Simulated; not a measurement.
# PdBr2, PBEsol: a self-consistent calculation at fixed positions

Program: an electronic-structure code (development build), plane waves with its own PAW datasets. The cell is a known structure type with other elements put in, then strained and with its atoms displaced. It was generated, and needn't be a real material.

## Input

Lengths are in Å, energies in eV and positions fractional. Keys for the starting density, mixing and convergence are left out.

```yaml
crystal:
  lattice:
    - [3.695102, -0.0007, -0.017747]
    - [-1.848157, 3.285311, -0.091096]
    - [-0.029159, -0.189665, 6.253566]
  atoms:
    - { symbol: Pd, position: [0.017872, 0.99402, 0.016449] }
    - { symbol: Br, position: [0.303069, 0.599618, 0.247924] }
    - { symbol: Br, position: [0.684997, 0.336932, 0.757814] }
kpoints:
  mp_grid: { grid: [6, 6, 3], shift: [0.0, 0.0, 0.5] }
magnetization:
  spin_polarized: false
scf:
  occupations: { method: fermi_dirac, width: 0.0149 }
  lower_state_search: "off"
hamiltonian:
  pseudopotentials: { kind: paw }
  xc: pbesol
basis:
  ecutwfc: 420
```

## Result

- Free energy: -12379.9304 eV per cell, -4126.6435 eV per atom (its zero depends on the PAW datasets)
- Energy extrapolated to zero smearing: -12379.9291 eV per cell
- Valence electrons: 32
- k-points at the start of the run: 56
- Spin: not polarised

Electrons near each atom are the smooth valence density's integral over a sphere (radii in Å: Pd 1.40, Br 1.40). The spheres may overlap, only waves up to 11 Å⁻¹ are summed, and the values aren't ionic charges.

| Atom | Electrons |
|---|---|
| Pd 1 | 17.16 |
| Br 2 | 6.08 |
| Br 3 | 5.99 |

Long-wave Fourier components of the smooth valence density, as its integral over the cell times exp(-iG·r), in electrons:

| h k l | d, Å | Re | Im |
|---|---|---|---|
| 0 0 1 | 6.245 | 16.3 | -1.64 |
| 0 1 0 | 3.280 | 8.01 | -0.42 |
| 1 -1 0 | 3.221 | 9.34 | -1.37 |
| 1 0 0 | 3.218 | 9.85 | -1.45 |
| 0 0 2 | 3.122 | 5.70 | -2.26 |
| 0 1 -1 | 2.979 | 7.35 | 0.71 |
| 1 0 -1 | 2.906 | 16.0 | 0.17 |
| 1 -1 1 | 2.888 | 15.4 | -3.64 |
| 1 -1 -1 | 2.838 | 6.54 | 0.15 |
| 0 1 1 | 2.834 | 14.6 | -0.10 |
| 1 0 1 | 2.817 | 6.10 | -2.47 |
| 0 1 -2 | 2.333 | 10.6 | 2.64 |
| 1 0 -2 | 2.285 | 9.97 | 0.92 |
| 1 -1 2 | 2.266 | 9.53 | -3.33 |

This state isn't known to be the ground state.
